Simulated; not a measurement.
# PbI2, a composed functional: a self-consistent calculation at fixed positions

Program: an electronic-structure code (development build), plane waves with its own PAW datasets. The cell matches entry 9009142 of the Crystallography Open Database, at 0.977 times its volume per atom.

## Input

Lengths are in Å, energies in eV and positions fractional. Keys for the starting density, mixing and convergence are left out.

```yaml
crystal:
  lattice:
    - [4.522387, 0.0, 0.0]
    - [-2.261193, 3.916504, 0.0]
    - [-2.261193, 1.305498, 6.92599]
  atoms:
    - { symbol: Pb, position: [0.0, 0.0, 0.0] }
    - { symbol: I, position: [0.245, 0.755, 0.735] }
    - { symbol: I, position: [0.755, 0.245, 0.265] }
kpoints:
  mp_grid: { grid: [5, 5, 3], shift: [0.5, 0.5, 0.5] }
magnetization:
  spin_polarized: false
scf:
  occupations: { method: fermi_dirac }
  lower_state_search: "off"
hamiltonian:
  pseudopotentials: { kind: paw }
  xc: { exchange: { slater: 0.51, rpw86: 0.49 }, correlation: pbe }
basis:
  ecutwfc: 420
```

## Result

- Free energy: -26600.0408 eV per cell, -8866.6803 eV per atom (its zero depends on the PAW datasets)
- Energy extrapolated to zero smearing: -26600.0408 eV per cell
- Valence electrons: 48
- k-points at the start of the run: 24
- Spin: not polarised

Electrons near each atom are the smooth valence density's integral over a sphere (radii in Å: Pb 1.40, I 1.40). The spheres may overlap, only waves up to 11 Å⁻¹ are summed, and the values aren't ionic charges.

| Atom | Electrons |
|---|---|
| Pb 1 | 11.86 |
| I 2 | 15.05 |
| I 3 | 15.05 |

Long-wave Fourier components of the smooth valence density, as its integral over the cell times exp(-iG·r), in electrons:

| h k l | d, Å | Re | Im |
|---|---|---|---|
| 0 0 1 | 6.926 | 9.18 | 0.00 |
| 0 1 0 | 3.849 | 9.91 | 0.00 |
| 1 0 0 | 3.849 | 9.91 | 0.00 |
| 1 -1 -1 | 3.849 | 9.91 | 0.00 |
| 0 1 1 | 3.665 | -14.6 | 0.00 |
| 1 0 -1 | 3.665 | -14.6 | 0.00 |
| 1 -1 0 | 3.665 | -14.6 | 0.00 |
| 0 0 2 | 3.463 | -13.7 | 0.00 |
| 0 1 -1 | 3.127 | 28.5 | 0.00 |
| 1 0 1 | 3.127 | 28.5 | 0.00 |
| 1 -1 -2 | 3.127 | 28.5 | 0.00 |
| 0 1 2 | 2.850 | 9.99 | 0.00 |
| 1 0 -2 | 2.850 | 9.99 | 0.00 |
| 1 -1 1 | 2.850 | 9.99 | 0.00 |

This state isn't known to be the ground state.
